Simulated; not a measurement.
# Au4Y8, r2SCAN: a self-consistent calculation at fixed positions

Program: an electronic-structure code (development build), plane waves with its own PAW datasets. The cell matches entry 2018284 of the Crystallography Open Database, at 1.044 times its volume per atom.

## Input

Lengths are in Å, energies in eV and positions fractional. Keys for the starting density, mixing and convergence are left out.

```yaml
crystal:
  lattice:
    - [7.217672, 0.0, 0.0]
    - [0.0, 5.004185, 0.0]
    - [0.0, 0.0, 9.036545]
  atoms:
    - { symbol: Au, position: [0.24296, 0.25, 0.39987] }
    - { symbol: Au, position: [0.25704, 0.75, 0.89987] }
    - { symbol: Au, position: [0.74296, 0.25, 0.10013] }
    - { symbol: Au, position: [0.75704, 0.75, 0.60013] }
    - { symbol: "Y", position: [0.1474, 0.25, 0.08075] }
    - { symbol: "Y", position: [0.3526, 0.75, 0.58075] }
    - { symbol: "Y", position: [0.6474, 0.25, 0.41925] }
    - { symbol: "Y", position: [0.8526, 0.75, 0.91925] }
    - { symbol: "Y", position: [0.01605, 0.25, 0.67592] }
    - { symbol: "Y", position: [0.48395, 0.75, 0.17592] }
    - { symbol: "Y", position: [0.51605, 0.25, 0.82408] }
    - { symbol: "Y", position: [0.98395, 0.75, 0.32408] }
kpoints:
  mp_grid: { grid: [3, 4, 2], shift: [0.5, 0.0, 0.0] }
magnetization:
  spin_polarized: false
scf:
  occupations: { method: fermi_dirac, width: 0.0201 }
  lower_state_search: "off"
hamiltonian:
  pseudopotentials: { kind: paw }
  xc: r2scan
basis:
  ecutwfc: 500
```

## Result

- Free energy: -83540.4101 eV per cell, -6961.7008 eV per atom (its zero depends on the PAW datasets)
- Energy extrapolated to zero smearing: -83540.4028 eV per cell
- Valence electrons: 164
- k-points at the start of the run: 12
- Spin: not polarised

Electrons near each atom are the smooth valence density's integral over a sphere (radii in Å: Au 1.40, Y 1.40). The spheres may overlap, only waves up to 11 Å⁻¹ are summed, and the values aren't ionic charges.

| Atom | Electrons |
|---|---|
| Au 1 | 17.93 |
| Au 2 | 17.93 |
| Au 3 | 17.93 |
| Au 4 | 17.93 |
| Y 5 | 8.84 |
| Y 6 | 8.84 |
| Y 7 | 8.84 |
| Y 8 | 8.84 |
| Y 9 | 8.74 |
| Y 10 | 8.74 |
| Y 11 | 8.74 |
| Y 12 | 8.74 |

Long-wave Fourier components of the smooth valence density, as its integral over the cell times exp(-iG·r), in electrons:

| h k l | d, Å | Re | Im |
|---|---|---|---|
| 1 0 1 | 5.640 | 0.39 | 0.00 |
| 1 0 -1 | 5.640 | 0.39 | 0.00 |
| 0 0 2 | 4.518 | 16.7 | 0.00 |
| 0 1 1 | 4.378 | -23.5 | 0.00 |
| 0 1 -1 | 4.378 | 23.5 | 0.00 |
| 1 0 2 | 3.830 | 33.4 | 0.00 |
| 1 0 -2 | 3.830 | -33.4 | 0.00 |
| 1 1 1 | 3.743 | 27.9 | 0.00 |
| 1 1 -1 | 3.743 | 27.9 | 0.00 |
| 1 -1 1 | 3.743 | -27.9 | 0.00 |
| 1 -1 -1 | 3.743 | -27.9 | 0.00 |
| 2 0 0 | 3.609 | -36.5 | 0.00 |
| 2 0 1 | 3.352 | -9.41 | 0.00 |
| 2 0 -1 | 3.352 | 9.41 | 0.00 |

This state isn't known to be the ground state.
